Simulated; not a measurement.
# Ge4Na4In2, RPBE: a self-consistent calculation at fixed positions

Program: an electronic-structure code (development build), plane waves with its own PAW datasets. The cell is a known structure type with other elements put in, then strained and with its atoms displaced. It was generated, and needn't be a real material.

## Input

Lengths are in Å, energies in eV and positions fractional. Keys for the starting density, mixing and convergence are left out.

```yaml
crystal:
  lattice:
    - [7.118255, -0.021594, -0.04305]
    - [-0.021594, 7.141454, 0.014551]
    - [-0.024838, 0.008395, 4.067342]
  atoms:
    - { symbol: Ge, position: [0.376196, 0.912512, 0.009595] }
    - { symbol: Ge, position: [0.100268, 0.382118, 0.956137] }
    - { symbol: Ge, position: [0.614814, 0.09253, 0.050758] }
    - { symbol: Ge, position: [0.860197, 0.61844, 0.963799] }
    - { symbol: Na, position: [0.152761, 0.71098, 0.532332] }
    - { symbol: Na, position: [0.344959, 0.178127, 0.52789] }
    - { symbol: Na, position: [0.818143, 0.31564, 0.541985] }
    - { symbol: Na, position: [0.65541, 0.832212, 0.474838] }
    - { symbol: In, position: [0.995687, 0.998437, 0.022134] }
    - { symbol: In, position: [0.498519, 0.497909, 0.965696] }
kpoints:
  mp_grid: { grid: [3, 3, 5], shift: [0.5, 0.0, 0.0] }
magnetization:
  spin_polarized: false
scf:
  occupations: { method: cold, width: 0.0203 }
  lower_state_search: "off"
hamiltonian:
  pseudopotentials: { kind: paw }
  xc: rpbe
basis:
  ecutwfc: 420
```

## Result

- Free energy: -34369.5726 eV per cell, -3436.9573 eV per atom (its zero depends on the PAW datasets)
- Energy extrapolated to zero smearing: -34369.5726 eV per cell
- Valence electrons: 118
- k-points at the start of the run: 23
- Spin: not polarised

Electrons near each atom are the smooth valence density's integral over a sphere (radii in Å: Ge 1.40, Na 1.40, In 1.40). The spheres may overlap, only waves up to 11 Å⁻¹ are summed, and the values aren't ionic charges.

| Atom | Electrons |
|---|---|
| Ge 1 | 13.22 |
| Ge 2 | 12.91 |
| Ge 3 | 13.24 |
| Ge 4 | 12.98 |
| Na 5 | 8.38 |
| Na 6 | 8.43 |
| Na 7 | 8.45 |
| Na 8 | 8.51 |
| In 9 | 11.45 |
| In 10 | 11.42 |

Long-wave Fourier components of the smooth valence density, as its integral over the cell times exp(-iG·r), in electrons:

| h k l | d, Å | Re | Im |
|---|---|---|---|
| 0 1 0 | 7.141 | 5.18 | -0.16 |
| 1 0 0 | 7.118 | -1.34 | 2.78 |
| 1 -1 0 | 5.057 | -12.5 | -3.59 |
| 1 1 0 | 5.026 | -14.5 | -1.80 |
| 0 0 1 | 4.067 | 33.1 | 5.65 |
| 0 2 0 | 3.571 | 9.01 | 2.49 |
| 2 0 0 | 3.559 | 7.69 | -0.23 |
| 1 0 -1 | 3.550 | -2.30 | -4.53 |
| 0 1 1 | 3.540 | 1.64 | -11.5 |
| 0 1 -1 | 3.528 | -0.89 | 11.1 |
| 1 0 1 | 3.513 | 3.90 | 6.00 |
| 1 -2 0 | 3.199 | -15.5 | -1.15 |
| 2 -1 0 | 3.193 | 2.14 | 1.54 |
| 1 -1 -1 | 3.187 | -0.85 | -0.03 |

This state isn't known to be the ground state.
